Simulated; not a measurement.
# S2GdRb, r2SCAN0: a self-consistent calculation at fixed positions

Program: an electronic-structure code (development build), plane waves with its own PAW datasets. The cell is a known structure type with other elements put in, at an estimated volume. It was generated, and needn't be a real material.

## Input

Lengths are in Å, energies in eV and positions fractional. Keys for the starting density, mixing and convergence are left out.

```yaml
crystal:
  lattice:
    - [2.07356683, 3.59152154, 0.0]
    - [-2.07356683, 3.59152154, 0.0]
    - [0.0, -2.3943477, 7.43594504]
  atoms:
    - { symbol: S, position: [0.23501, 0.23501, 0.70503] }
    - { symbol: S, position: [0.76499, 0.76499, 0.29497] }
    - { symbol: Gd, position: [0.5, 0.5, 0.5], spin: 7.0 }
    - { symbol: Rb, position: [0.0, 0.0, 0.0] }
kpoints:
  mp_grid: { grid: [3, 3, 1], shift: [0, 0, 0] }
magnetization:
  spin_polarized: true
scf:
  occupations: { method: fermi_dirac }
hamiltonian:
  pseudopotentials: { kind: paw }
  xc: r2scan0
basis:
  ecutwfc: 500
```

## Result

The hybrid ran on the mesh above. Its free energy and density were then corrected to a 5×5×3 mesh, by adding the change that an r2SCAN run showed between the two meshes.

- Free energy: -14441.8015 eV per cell, -3610.4504 eV per atom (its zero depends on the PAW datasets)
- Valence electrons: 39
- k-points at the start of the run: 4
- Spin: collinear
- Total spin moment of the cell: about 7.0 μB

Electrons near each atom are the smooth valence density's integral over a sphere (radii in Å: S 1.32, Gd 1.40, Rb 1.40). The spheres may overlap, only waves up to 11 Å⁻¹ are summed, and the values aren't ionic charges. The spin moments are the program's own, from other spheres that don't overlap.

| Atom | Electrons | Spin moment, μB |
|---|---|---|
| S 1 | 5.41 | -0.04 |
| S 2 | 5.41 | -0.04 |
| Gd 3 | 15.51 | 7.02 |
| Rb 4 | 7.50 | 0.00 |

Long-wave Fourier components of the smooth valence density, as its integral over the cell times exp(-iG·r), in electrons:

| h k l | d, Å | Re | Im |
|---|---|---|---|
| 0 0 1 | 7.436 | -11.3 | 0.00 |
| 0 0 2 | 3.718 | 11.1 | 0.00 |
| 0 1 0 | 3.546 | -5.96 | 0.00 |
| 1 0 0 | 3.546 | -5.96 | 0.00 |
| 1 1 -1 | 3.546 | -5.96 | 0.00 |
| 0 1 -1 | 3.419 | 9.77 | 0.00 |
| 1 0 -1 | 3.419 | 9.77 | 0.00 |
| 1 1 0 | 3.419 | 9.77 | 0.00 |
| 0 1 1 | 3.020 | 19.7 | 0.00 |
| 1 0 1 | 3.020 | 19.7 | 0.00 |
| 1 1 -2 | 3.020 | 19.7 | 0.00 |
| 0 1 -2 | 2.798 | -3.79 | 0.00 |
| 1 0 -2 | 2.798 | -3.79 | 0.00 |
| 1 1 1 | 2.798 | -3.79 | 0.00 |

This state isn't known to be the ground state.
